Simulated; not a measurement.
# DyCl2, PBE: a self-consistent calculation at fixed positions

Program: an electronic-structure code (development build), plane waves with its own PAW datasets. The cell is a known structure type with other elements put in, at an estimated volume. It was generated, and needn't be a real material.

## Input

Lengths are in Å, energies in eV and positions fractional. Keys for the starting density, mixing and convergence are left out.

```yaml
crystal:
  lattice:
    - [0.0, 3.39154246, 3.39154246]
    - [3.39154246, 0.0, 3.39154246]
    - [3.39154246, 3.39154246, 0.0]
  atoms:
    - { symbol: Dy, position: [0.0, 0.0, 0.0], spin: 4.0 }
    - { symbol: Cl, position: [0.25, 0.25, 0.25] }
    - { symbol: Cl, position: [0.75, 0.75, 0.75] }
kpoints:
  mp_grid: { grid: [5, 5, 5], shift: [0.0, 0.0, 0.0] }
magnetization:
  spin_polarized: true
scf:
  occupations: { method: fermi_dirac }
hamiltonian:
  pseudopotentials: { kind: paw }
  xc: pbe
basis:
  ecutwfc: 420
```

## Result

- Free energy: -12770.8441 eV per cell, -4256.9480 eV per atom (its zero depends on the PAW datasets)
- Energy extrapolated to zero smearing: -12770.8079 eV per cell
- Valence electrons: 34
- k-points at the start of the run: 63 (the crystal's symmetry wasn't imposed)
- Spin: collinear
- Total spin moment of the cell: about 4.2 μB

Electrons near each atom are the smooth valence density's integral over a sphere (radii in Å: Dy 1.40, Cl 1.28). The spheres may overlap, only waves up to 11 Å⁻¹ are summed, and the values aren't ionic charges. The spin moments are the program's own, from other spheres that don't overlap.

| Atom | Electrons | Spin moment, μB |
|---|---|---|
| Dy 1 | 17.83 | 4.15 |
| Cl 2 | 6.27 | -0.01 |
| Cl 3 | 6.27 | -0.01 |

Long-wave Fourier components of the smooth valence density, as the integral over the cell of the density times exp(-iG·r), in electrons:

| h k l | d, Å | Re | Im |
|---|---|---|---|
| 0 0 1 | 3.916 | 14.8 | 0.00 |
| 0 1 0 | 3.916 | 14.8 | 0.00 |
| 1 0 0 | 3.916 | 14.8 | 0.00 |
| 1 1 1 | 3.916 | 14.8 | 0.00 |
| 0 1 1 | 3.392 | 5.49 | 0.00 |
| 1 0 1 | 3.392 | 5.49 | 0.00 |
| 1 1 0 | 3.392 | 5.49 | 0.00 |
| 0 1 -1 | 2.398 | 15.4 | 0.00 |
| 1 0 -1 | 2.398 | 15.4 | 0.00 |
| 1 1 2 | 2.398 | 15.4 | 0.00 |
| 1 2 1 | 2.398 | 15.4 | 0.00 |
| 1 -1 0 | 2.398 | 15.4 | 0.00 |
| 2 1 1 | 2.398 | 15.4 | 0.00 |
| 0 1 2 | 2.045 | 9.03 | 0.00 |

This state isn't known to be the ground state. An open f shell has many self-consistent states, and a run often ends in a higher one.
